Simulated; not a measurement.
# SiRh, a composed functional: a self-consistent calculation at fixed positions

Program: an electronic-structure code (development build), plane waves with its own PAW datasets. The cell is a known structure type with other elements put in, then strained and with its atoms displaced. It was generated, and needn't be a real material.

## Input

Lengths are in Å, energies in eV and positions fractional. Keys for the starting density, mixing and convergence are left out.

```yaml
crystal:
  lattice:
    - [2.891683, -0.099963, 0.118858]
    - [-0.099963, 2.924597, 0.049347]
    - [0.118858, 0.049347, 2.898025]
  atoms:
    - { symbol: Si, position: [0.024393, 0.952406, 0.988805] }
    - { symbol: Rh, position: [0.551384, 0.384834, 0.497617] }
kpoints:
  mp_grid: { grid: [6, 6, 6], shift: [0.0, 0.0, 0.5] }
magnetization:
  spin_polarized: false
scf:
  occupations: { method: fermi_dirac, width: 0.0147 }
  lower_state_search: "off"
hamiltonian:
  pseudopotentials: { kind: paw }
  xc:
    exchange: { pbe: { weight: 1.0, kappa: 0.64, mu: 0.1346 } }
    correlation: pbesol
basis:
  ecutwfc: 420
```

## Result

- Free energy: -6969.8171 eV per cell, -3484.9085 eV per atom (its zero depends on the PAW datasets)
- Energy extrapolated to zero smearing: -6969.8157 eV per cell
- Valence electrons: 21
- k-points at the start of the run: 108
- Spin: not polarised

Electrons near each atom are the smooth valence density's integral over a sphere (radii in Å: Si 1.40, Rh 1.40). The spheres may overlap, only waves up to 11 Å⁻¹ are summed, and the values aren't ionic charges.

| Atom | Electrons |
|---|---|
| Si 1 | 4.03 |
| Rh 2 | 16.86 |

Long-wave Fourier components of the smooth valence density, as its integral over the cell times exp(-iG·r), in electrons:

| h k l | d, Å | Re | Im |
|---|---|---|---|
| 0 1 0 | 2.918 | -6.90 | -6.71 |
| 0 0 1 | 2.889 | -9.46 | -0.08 |
| 1 0 0 | 2.879 | -8.91 | 3.17 |
| 1 0 1 | 2.131 | 7.14 | -2.23 |
| 1 -1 0 | 2.126 | 3.77 | -6.37 |
| 0 1 1 | 2.093 | 5.37 | 4.84 |
| 0 1 -1 | 2.015 | 5.10 | 4.36 |
| 1 1 0 | 1.980 | 5.98 | 2.54 |
| 1 0 -1 | 1.959 | 6.00 | -2.11 |
| 1 -1 1 | 1.741 | -2.78 | 4.53 |
| 1 1 1 | 1.701 | -4.69 | -2.05 |
| 1 -1 -1 | 1.685 | -2.53 | 4.34 |
| 1 1 -1 | 1.573 | -4.15 | -1.60 |
| 0 2 0 | 1.459 | 0.28 | 3.33 |

This state isn't known to be the ground state.
